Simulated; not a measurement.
# Pd2F4, r2SCAN +U with spin-orbit coupling: a self-consistent calculation at fixed positions

Program: an electronic-structure code (development build), plane waves with its own PAW datasets. The cell is a known structure type with other elements put in, then strained and with its atoms displaced. It was generated, and needn't be a real material.

## Input

Lengths are in Å, energies in eV and positions fractional. Keys for the starting density, mixing and convergence are left out.

```yaml
crystal:
  lattice:
    - [3.283748, -0.023497, 0.042559]
    - [-0.032444, 4.665568, 0.011271]
    - [0.593485, 0.007501, 4.698187]
  atoms:
    - { symbol: Pd, position: [0.014766, 0.988942, 0.979369], spin: 1, spin_axis: [0.12533, 0.00158, 0.99211] }
    - { symbol: Pd, position: [0.508294, 0.487466, 0.507101], spin: 1, spin_axis: [0.12533, 0.00158, 0.99211] }
    - { symbol: F, position: [0.949232, 0.300523, 0.277576] }
    - { symbol: F, position: [0.531718, 0.779056, 0.196295] }
    - { symbol: F, position: [0.039832, 0.707165, 0.702998] }
    - { symbol: F, position: [0.468315, 0.21101, 0.802454] }
kpoints:
  mp_grid: { grid: [6, 4, 4], shift: [0.5, 0.0, 0.0] }
magnetization:
  noncollinear: true
  spin_orbit: true
scf:
  occupations: { method: fermi_dirac }
hamiltonian:
  pseudopotentials: { kind: paw_fr }
  xc: r2scan
  hubbard:
    projectors: all-electron-ortho-atomic
    sites: [{ species: Pd, l: d, u: 2.32, j: 0.68 }]
basis:
  ecutwfc: 500
```

## Result

- Free energy: -17189.6384 eV per cell, -2864.9397 eV per atom (its zero depends on the PAW datasets)
- Energy extrapolated to zero smearing: -17189.6366 eV per cell
- Valence electrons: 64
- k-points at the start of the run: 96
- Spin: spinor wavefunctions
- Total spin moment of the cell: about (0.0, 0.0, 0.0) μB

Electrons near each atom are the smooth valence density's integral over a sphere (radii in Å: Pd 1.40, F 0.96). The spheres may overlap, only waves up to 11 Å⁻¹ are summed, and the values aren't ionic charges. The spin moments are the program's own, under a smooth weight round each atom that overlaps its neighbours', so an atom can show some of a neighbour's spin and they needn't add up to the total.

| Atom | Electrons | Spin moment (x, y, z), μB |
|---|---|---|
| Pd 1 | 17.72 | 0.00, 0.00, 0.01 |
| Pd 2 | 17.68 | -0.01, 0.00, 0.00 |
| F 3 | 6.80 | 0.00, 0.00, 0.02 |
| F 4 | 6.78 | 0.00, 0.00, 0.00 |
| F 5 | 6.85 | 0.00, 0.00, -0.02 |
| F 6 | 6.86 | 0.00, 0.00, 0.00 |

Eigenvalues of the Hubbard occupation matrices (spin and orbital together):

- Pd 1 4d: 0.29 0.30 0.96 0.97 0.98 0.99 0.99 0.99 0.99 0.99
- Pd 2 4d: 0.30 0.30 0.96 0.96 0.98 0.99 0.99 0.99 0.99 0.99

Long-wave Fourier components of the smooth valence density, as the integral over the cell of the density times exp(-iG·r), in electrons:

| h k l | d, Å | Re | Im |
|---|---|---|---|
| 0 0 1 | 4.690 | 1.11 | 2.34 |
| 0 1 0 | 4.665 | -0.97 | 0.04 |
| 0 1 1 | 3.316 | 25.9 | 2.91 |
| 0 1 -1 | 3.299 | 26.1 | -0.44 |
| 1 0 0 | 3.252 | -0.27 | -0.12 |
| 1 0 1 | 2.864 | 21.2 | -0.61 |
| 1 -1 0 | 2.687 | 15.1 | -3.39 |
| 1 1 0 | 2.650 | 16.7 | -0.10 |
| 1 0 -1 | 2.515 | 9.85 | -2.12 |
| 1 -1 1 | 2.452 | 18.0 | 2.22 |
| 1 1 1 | 2.430 | -18.6 | 0.20 |
| 0 0 2 | 2.345 | 2.61 | 0.48 |
| 0 2 0 | 2.333 | 2.09 | 2.56 |
| 1 -1 -1 | 2.227 | -14.9 | -1.46 |

This state isn't known to be the ground state.
